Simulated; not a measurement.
# Ru4Ce2, PBE: a self-consistent calculation at fixed positions

Program: an electronic-structure code (development build), plane waves with its own PAW datasets. The cell is a known structure type with other elements put in, then strained and with its atoms displaced. It was generated, and needn't be a real material.

## Input

Lengths are in Å, energies in eV and positions fractional. Keys for the starting density, mixing and convergence are left out.

```yaml
crystal:
  lattice:
    - [0.072319, 3.896417, 3.884992]
    - [3.854368, 0.048338, 3.908973]
    - [3.845858, 3.911888, 0.056848]
  atoms:
    - { symbol: Ru, position: [0.628137, 0.62583, 0.608286] }
    - { symbol: Ru, position: [0.125691, 0.617477, 0.625812] }
    - { symbol: Ru, position: [0.624504, 0.626738, 0.117807] }
    - { symbol: Ru, position: [0.625956, 0.113689, 0.635828] }
    - { symbol: Ce, position: [0.999881, 0.983688, 0.000531] }
    - { symbol: Ce, position: [0.261796, 0.244391, 0.250943] }
kpoints:
  mp_grid: { grid: [4, 4, 4], shift: [0.5, 0.5, 0.0] }
magnetization:
  spin_polarized: false
scf:
  occupations: { method: fermi_dirac }
  lower_state_search: "off"
hamiltonian:
  pseudopotentials: { kind: paw }
  xc: pbe
basis:
  ecutwfc: 420
```

## Result

- Free energy: -36667.4349 eV per cell, -6111.2391 eV per atom (its zero depends on the PAW datasets)
- Energy extrapolated to zero smearing: -36667.2582 eV per cell
- Valence electrons: 88
- k-points at the start of the run: 32
- Spin: not polarised

Electrons near each atom are the smooth valence density's integral over a sphere (radii in Å: Ru 1.40, Ce 1.40). The spheres may overlap, only waves up to 11 Å⁻¹ are summed, and the values aren't ionic charges.

| Atom | Electrons |
|---|---|
| Ru 1 | 15.15 |
| Ru 2 | 15.15 |
| Ru 3 | 15.15 |
| Ru 4 | 15.14 |
| Ce 5 | 9.43 |
| Ce 6 | 9.43 |

Long-wave Fourier components of the smooth valence density, as its integral over the cell times exp(-iG·r), in electrons:

| h k l | d, Å | Re | Im |
|---|---|---|---|
| 1 1 1 | 4.519 | -10.1 | -9.48 |
| 0 1 0 | 4.444 | -9.70 | 11.4 |
| 0 0 1 | 4.430 | -10.1 | 10.3 |
| 1 0 0 | 4.406 | -10.7 | 10.4 |
| 1 0 1 | 3.880 | -0.30 | 0.56 |
| 1 1 0 | 3.868 | -1.68 | 0.89 |
| 0 1 1 | 3.813 | 1.19 | 0.50 |
| 2 1 1 | 2.750 | 7.55 | -0.64 |
| 1 2 1 | 2.744 | 7.47 | 0.45 |
| 1 1 2 | 2.742 | 7.67 | -2.54 |
| 0 1 -1 | 2.728 | 7.47 | -0.68 |
| 1 -1 0 | 2.697 | 7.27 | 0.34 |
| 1 0 -1 | 2.687 | 7.13 | -0.41 |
| 2 1 2 | 2.356 | 14.5 | -10.9 |

This state isn't known to be the ground state.
